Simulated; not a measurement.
# Cs2F6Co, a composed functional: a self-consistent calculation at fixed positions

Program: an electronic-structure code (development build), plane waves with its own PAW datasets. The cell matches entry 1532033 of the Crystallography Open Database, at 0.987 times its volume per atom.

## Input

Lengths are in Å, energies in eV and positions fractional. Keys for the starting density, mixing and convergence are left out.

```yaml
crystal:
  lattice:
    - [0.0, 4.43711569, 4.43711569]
    - [4.43711569, 0.0, 4.43711569]
    - [4.43711569, 4.43711569, 0.0]
  atoms:
    - { symbol: Cs, position: [0.25, 0.25, 0.25] }
    - { symbol: Cs, position: [0.75, 0.75, 0.75] }
    - { symbol: F, position: [0.805, 0.195, 0.195] }
    - { symbol: F, position: [0.195, 0.805, 0.195] }
    - { symbol: F, position: [0.195, 0.805, 0.805] }
    - { symbol: F, position: [0.805, 0.195, 0.805] }
    - { symbol: F, position: [0.195, 0.195, 0.805] }
    - { symbol: F, position: [0.805, 0.805, 0.195] }
    - { symbol: Co, position: [0.0, 0.0, 0.0], spin: 3.0 }
kpoints:
  mp_grid: { grid: [4, 4, 4], shift: [0.0, 0.0, 0.0] }
magnetization:
  spin_polarized: true
scf:
  occupations: { method: fermi_dirac }
hamiltonian:
  pseudopotentials: { kind: paw }
  xc:
    exchange: { pbe: { weight: 1.0, kappa: 1.059, mu: 0.1357 } }
    correlation: { lda: 1.0 }
basis:
  ecutwfc: 420
```

## Result

- Free energy: -21293.1174 eV per cell, -2365.9019 eV per atom (its zero depends on the PAW datasets)
- Energy extrapolated to zero smearing: -21293.0230 eV per cell
- Valence electrons: 77
- k-points at the start of the run: 8
- Spin: collinear
- Total spin moment of the cell: about 1.0 μB

Electrons near each atom are the smooth valence density's integral over a sphere (radii in Å: Cs 1.40, F 0.96, Co 1.39). The spheres may overlap, only waves up to 11 Å⁻¹ are summed, and the values aren't ionic charges. The spin moments are the program's own, from other spheres that don't overlap.

| Atom | Electrons | Spin moment, μB |
|---|---|---|
| Cs 1 | 6.71 | 0.00 |
| Cs 2 | 6.71 | 0.00 |
| F 3 | 6.75 | 0.03 |
| F 4 | 6.75 | 0.03 |
| F 5 | 6.75 | 0.03 |
| F 6 | 6.75 | 0.03 |
| F 7 | 6.75 | 0.03 |
| F 8 | 6.75 | 0.03 |
| Co 9 | 19.97 | 0.71 |

Long-wave Fourier components of the smooth valence density, as its integral over the cell times exp(-iG·r), in electrons:

| h k l | d, Å | Re | Im |
|---|---|---|---|
| 0 0 1 | 5.123 | 28.0 | 0.00 |
| 0 1 0 | 5.123 | 28.0 | 0.00 |
| 1 0 0 | 5.123 | 28.0 | 0.00 |
| 1 1 1 | 5.123 | 28.0 | 0.00 |
| 0 1 1 | 4.437 | 19.3 | 0.00 |
| 1 0 1 | 4.437 | 19.3 | 0.00 |
| 1 1 0 | 4.437 | 19.3 | 0.00 |
| 1 2 1 | 3.138 | 13.0 | 0.00 |
| 2 1 1 | 3.138 | 13.0 | 0.00 |
| 0 1 -1 | 3.138 | 13.0 | 0.00 |
| 1 0 -1 | 3.138 | 13.0 | 0.00 |
| 1 1 2 | 3.138 | 13.0 | 0.00 |
| 1 -1 0 | 3.138 | 13.0 | 0.00 |
| 0 1 2 | 2.676 | 9.65 | 0.00 |

This state isn't known to be the ground state.
